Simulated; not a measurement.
# RhCrO2, r2SCAN with spin-orbit coupling: a self-consistent calculation at fixed positions

Program: an electronic-structure code (development build), plane waves with its own PAW datasets. The cell is a known structure type with other elements put in, at an estimated volume. It was generated, and needn't be a real material.

## Input

Lengths are in Å, energies in eV and positions fractional. Keys for the starting density, mixing and convergence are left out.

```yaml
crystal:
  lattice:
    - [3.018405, 0.0, 0.0]
    - [-1.509202, 2.614017, 0.0]
    - [0.0, -1.742675, 5.616363]
  atoms:
    - { symbol: Rh, position: [0.5, 0.0, 0.5], spin: 1, spin_axis: [0.11386, 0.32111, 0.94017] }
    - { symbol: Cr, position: [0.0, 0.0, 0.0], spin: 3, spin_axis: [0.11386, 0.32111, 0.94017] }
    - { symbol: O, position: [0.111, 0.222, 0.333] }
    - { symbol: O, position: [0.889, 0.778, 0.667] }
kpoints:
  mp_grid: { grid: [7, 7, 3], shift: [0.0, 0.5, 0.0] }
magnetization:
  noncollinear: true
  spin_orbit: true
scf:
  occupations: { method: fermi_dirac }
hamiltonian:
  pseudopotentials: { kind: paw_fr }
  xc: r2scan
basis:
  ecutwfc: 500
```

## Result

- Free energy: -10925.2220 eV per cell, -2731.3055 eV per atom (its zero depends on the PAW datasets)
- Energy extrapolated to zero smearing: -10925.2121 eV per cell
- Valence electrons: 43
- k-points at the start of the run: 74
- Spin: spinor wavefunctions
- Total spin moment of the cell: about (0.5, 1.3, 3.7) μB

Electrons near each atom are the smooth valence density's integral over a sphere (radii in Å: Rh 1.40, Cr 1.40, O 0.95). The spheres may overlap, only waves up to 11 Å⁻¹ are summed, and the values aren't ionic charges. The spin moments are the program's own, under a smooth weight round each atom that overlaps its neighbours', so an atom can show some of a neighbour's spin and they needn't add up to the total.

| Atom | Electrons | Spin moment (x, y, z), μB |
|---|---|---|
| Rh 1 | 17.15 | 0.01, 0.04, 0.12 |
| Cr 2 | 13.69 | 0.36, 1.02, 2.99 |
| O 3 | 5.89 | 0.03, 0.08, 0.23 |
| O 4 | 5.89 | 0.03, 0.08, 0.23 |

Long-wave Fourier components of the smooth valence density, as its integral over the cell times exp(-iG·r), in electrons:

| h k l | d, Å | Re | Im |
|---|---|---|---|
| 0 0 1 | 5.616 | -7.87 | 0.00 |
| 0 0 2 | 2.808 | 14.7 | 0.00 |
| 0 1 -1 | 2.583 | 5.25 | 0.00 |
| 1 0 0 | 2.583 | 5.24 | 0.00 |
| 1 -1 0 | 2.583 | 5.24 | 0.00 |
| 0 1 0 | 2.497 | 18.6 | 0.00 |
| 1 0 -1 | 2.497 | 18.6 | 0.00 |
| 1 -1 1 | 2.497 | 18.6 | 0.00 |
| 1 0 1 | 2.221 | 8.76 | 0.00 |
| 0 1 -2 | 2.221 | 8.76 | 0.00 |
| 1 -1 -1 | 2.221 | 8.76 | 0.00 |
| 0 1 1 | 2.065 | -6.04 | 0.00 |
| 1 0 -2 | 2.065 | -6.04 | 0.00 |
| 1 -1 2 | 2.065 | -6.04 | 0.00 |

This state isn't known to be the ground state.
